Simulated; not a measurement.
# Te6ReK2, LDA +U: a self-consistent calculation at fixed positions

Program: an electronic-structure code (development build), plane waves with its own PAW datasets. The cell is a known structure type with other elements put in, at an estimated volume. It was generated, and needn't be a real material.

## Input

Lengths are in Å, energies in eV and positions fractional. Keys for the starting density, mixing and convergence are left out.

```yaml
crystal:
  lattice:
    - [3.627489, 6.282991, 0.0]
    - [-3.627489, 6.282991, 0.0]
    - [0.0, 0.0, 5.690203]
  atoms:
    - { symbol: Te, position: [0.1617, 0.6766, 0.7724] }
    - { symbol: Te, position: [0.1617, 0.1617, 0.7724] }
    - { symbol: Te, position: [0.6766, 0.1617, 0.7724] }
    - { symbol: Te, position: [0.8383, 0.3234, 0.2276] }
    - { symbol: Te, position: [0.3234, 0.8383, 0.2276] }
    - { symbol: Te, position: [0.8383, 0.8383, 0.2276] }
    - { symbol: Re, position: [0.0, 0.0, 0.0] }
    - { symbol: K, position: [0.3333, 0.3334, 0.3007] }
    - { symbol: K, position: [0.6667, 0.6666, 0.6993] }
kpoints:
  mp_grid: { grid: [3, 3, 3], shift: [0.0, 0.0, 0.5] }
magnetization:
  spin_polarized: true
  magnetic_field: -2.15
scf:
  occupations: { method: gaussian, width: 0.0513 }
hamiltonian:
  pseudopotentials: { kind: paw }
  xc: lda
  hubbard: { projectors: atomic, sites: [{ species: Re, l: d, u_eff: 1.24 }] }
basis:
  ecutwfc: 420
```

## Result

- Free energy: -54560.5753 eV per cell, -6062.2861 eV per atom (its zero depends on the PAW datasets)
- Energy extrapolated to zero smearing: -54560.5641 eV per cell
- Valence electrons: 129
- k-points at the start of the run: 10
- Spin: collinear, with every site's spin moment under 0.01 μB

Electrons near each atom are the smooth valence density's integral over a sphere (radii in Å: Te 1.40, Re 1.40, K 1.40). The spheres may overlap, only waves up to 11 Å⁻¹ are summed, and the values aren't ionic charges.

| Atom | Electrons |
|---|---|
| Te 1 | 14.22 |
| Te 2 | 14.23 |
| Te 3 | 14.23 |
| Te 4 | 14.22 |
| Te 5 | 14.23 |
| Te 6 | 14.23 |
| Re 7 | 14.79 |
| K 8 | 7.86 |
| K 9 | 7.86 |

Eigenvalues of the Hubbard occupation matrices (spin up; spin down):

- Re 7 5d: 0.80 0.80 0.80 0.80 0.81; 0.80 0.80 0.80 0.80 0.82

Long-wave Fourier components of the smooth valence density, as its integral over the cell times exp(-iG·r), in electrons:

| h k l | d, Å | Re | Im |
|---|---|---|---|
| 0 1 0 | 6.283 | 22.3 | 0.00 |
| 1 0 0 | 6.283 | 22.3 | 0.00 |
| 1 1 0 | 6.283 | 22.3 | 0.00 |
| 0 0 1 | 5.690 | 19.2 | 0.00 |
| 0 1 1 | 4.218 | 23.5 | 0.00 |
| 0 1 -1 | 4.218 | 6.49 | 0.00 |
| 1 0 1 | 4.218 | 23.4 | 0.00 |
| 1 0 -1 | 4.218 | 6.49 | 0.00 |
| 1 1 1 | 4.218 | 6.49 | 0.00 |
| 1 1 -1 | 4.218 | 23.4 | 0.00 |
| 1 2 0 | 3.627 | 0.02 | 0.00 |
| 1 -1 0 | 3.627 | 0.02 | 0.00 |
| 2 1 0 | 3.627 | 0.03 | 0.00 |
| 0 2 0 | 3.142 | -25.4 | 0.00 |

This state isn't known to be the ground state.
